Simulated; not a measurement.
# Br2V, r2SCAN: a self-consistent calculation at fixed positions

Program: an electronic-structure code (development build), plane waves with its own PAW datasets. The cell is a known structure type with other elements put in, then strained and with its atoms displaced. It was generated, and needn't be a real material.

## Input

Lengths are in Å, energies in eV and positions fractional. Keys for the starting density, mixing and convergence are left out.

```yaml
crystal:
  lattice:
    - [0.052684, -0.113859, 4.618331]
    - [3.448412, -0.070132, 0.037849]
    - [1.590958, 5.054282, -2.414931]
  atoms:
    - { symbol: Br, position: [0.329873, 0.601897, 0.691773] }
    - { symbol: Br, position: [0.538122, 0.327737, 0.271449] }
    - { symbol: V, position: [0.986523, 0.945304, 0.010554] }
kpoints:
  mp_grid: { grid: [5, 5, 4], shift: [0.5, 0.0, 0.5] }
magnetization:
  spin_polarized: false
scf:
  occupations: { method: fermi_dirac, width: 0.0282 }
  lower_state_search: "off"
hamiltonian:
  pseudopotentials: { kind: paw }
  xc: r2scan
basis:
  ecutwfc: 500
```

## Result

- Free energy: -8501.1028 eV per cell, -2833.7009 eV per atom (its zero depends on the PAW datasets)
- Energy extrapolated to zero smearing: -8501.0931 eV per cell
- Valence electrons: 27
- k-points at the start of the run: 50
- Spin: not polarised

Electrons near each atom are the smooth valence density's integral over a sphere (radii in Å: Br 1.40, V 1.40). The spheres may overlap, only waves up to 11 Å⁻¹ are summed, and the values aren't ionic charges.

| Atom | Electrons |
|---|---|
| Br 1 | 6.02 |
| Br 2 | 6.05 |
| V 3 | 11.36 |

Long-wave Fourier components of the smooth valence density, as the integral over the cell of the density times exp(-iG·r), in electrons:

| h k l | d, Å | Re | Im |
|---|---|---|---|
| 0 0 1 | 5.025 | 8.02 | -0.98 |
| 1 0 -1 | 4.272 | 6.44 | 0.43 |
| 1 0 0 | 4.117 | 3.30 | -2.09 |
| 0 1 0 | 3.301 | 3.95 | 2.00 |
| 0 1 1 | 3.219 | 4.75 | 1.12 |
| 1 1 0 | 2.789 | 10.9 | 6.05 |
| 1 0 -2 | 2.776 | 12.5 | 2.59 |
| 1 -1 -1 | 2.733 | 12.0 | -1.14 |
| 1 0 1 | 2.650 | 10.5 | 1.84 |
| 0 0 2 | 2.512 | 4.06 | -1.78 |
| 1 1 -1 | 2.506 | 4.92 | 2.61 |
| 0 1 -1 | 2.452 | 9.63 | 3.18 |
| 1 -1 0 | 2.405 | 6.84 | -1.79 |
| 1 -1 -2 | 2.398 | 5.15 | -0.81 |

This state isn't known to be the ground state.
